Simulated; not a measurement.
# Eu4Se8Ge2, a composed functional: a self-consistent calculation at fixed positions

Program: an electronic-structure code (development build), plane waves with its own PAW datasets. The cell is strained, with displaced atoms. It was generated, and needn't be a real material.

## Input

Lengths are in Å, energies in eV and positions fractional. Keys for the starting density, mixing and convergence are left out.

```yaml
crystal:
  lattice:
    - [6.909319, -0.035411, 0.082928]
    - [-0.035872, 7.152384, -0.020214]
    - [-2.496839, -0.009591, 8.083196]
  atoms:
    - { symbol: Eu, position: [0.723673, 0.228702, 0.051219] }
    - { symbol: Eu, position: [0.274367, 0.732275, 0.936846] }
    - { symbol: Eu, position: [0.75841, 0.202055, 0.565474] }
    - { symbol: Eu, position: [0.249101, 0.717908, 0.438437] }
    - { symbol: Se, position: [0.073358, 0.291015, 0.373787] }
    - { symbol: Se, position: [0.920009, 0.779013, 0.599457] }
    - { symbol: Se, position: [0.095863, 0.281439, 0.910029] }
    - { symbol: Se, position: [0.914082, 0.798911, 0.091081] }
    - { symbol: Se, position: [0.517379, 0.48706, 0.266277] }
    - { symbol: Se, position: [0.476819, 0.003481, 0.736245] }
    - { symbol: Ge, position: [0.276325, 0.242632, 0.199391] }
    - { symbol: Ge, position: [0.725697, 0.740614, 0.805479] }
    - { symbol: Se, position: [0.485041, 0.9743, 0.248135] }
    - { symbol: Se, position: [0.528429, 0.470167, 0.759623] }
kpoints:
  mp_grid: { grid: [3, 3, 3], shift: [0.5, 0.0, 0.0] }
magnetization:
  spin_polarized: false
scf:
  occupations: { method: gaussian, width: 0.0493 }
  lower_state_search: "off"
hamiltonian:
  pseudopotentials: { kind: paw }
  xc: { exchange: slater, correlation: lda }
basis:
  ecutwfc: 420
```

## Result

- Free energy: -85747.9152 eV per cell, -6124.8511 eV per atom (its zero depends on the PAW datasets)
- Energy extrapolated to zero smearing: -85747.6708 eV per cell
- Valence electrons: 224
- k-points at the start of the run: 14
- Spin: not polarised

Electrons near each atom are the smooth valence density's integral over a sphere (radii in Å: Eu 1.40, Se 1.40, Ge 1.40). The spheres may overlap, only waves up to 11 Å⁻¹ are summed, and the values aren't ionic charges.

| Atom | Electrons |
|---|---|
| Eu 1 | 14.70 |
| Eu 2 | 14.67 |
| Eu 3 | 14.68 |
| Eu 4 | 14.68 |
| Se 5 | 15.03 |
| Se 6 | 15.00 |
| Se 7 | 14.97 |
| Se 8 | 14.98 |
| Se 9 | 15.04 |
| Se 10 | 15.01 |
| Ge 11 | 13.16 |
| Ge 12 | 13.05 |
| Se 13 | 15.05 |
| Se 14 | 15.08 |

Long-wave Fourier components of the smooth valence density, as its integral over the cell times exp(-iG·r), in electrons:

| h k l | d, Å | Re | Im |
|---|---|---|---|
| 0 0 1 | 8.113 | 9.87 | -0.71 |
| 0 1 0 | 7.152 | 2.22 | -1.64 |
| 1 0 0 | 6.626 | -15.1 | 0.47 |
| 1 0 -1 | 6.039 | 21.4 | 0.82 |
| 0 1 -1 | 5.379 | 21.5 | -3.37 |
| 0 1 1 | 5.350 | -20.9 | -1.60 |
| 1 -1 0 | 4.888 | -1.63 | 6.23 |
| 1 1 0 | 4.833 | 2.22 | 9.28 |
| 1 -1 -1 | 4.628 | 7.19 | -1.07 |
| 1 1 -1 | 4.600 | -7.54 | -4.39 |
| 1 0 1 | 4.539 | -25.9 | -2.19 |
| 0 0 2 | 4.056 | -18.8 | 3.69 |
| 1 0 -2 | 4.002 | 20.7 | 3.96 |
| 1 -1 1 | 3.852 | 14.0 | -2.08 |

This state isn't known to be the ground state.
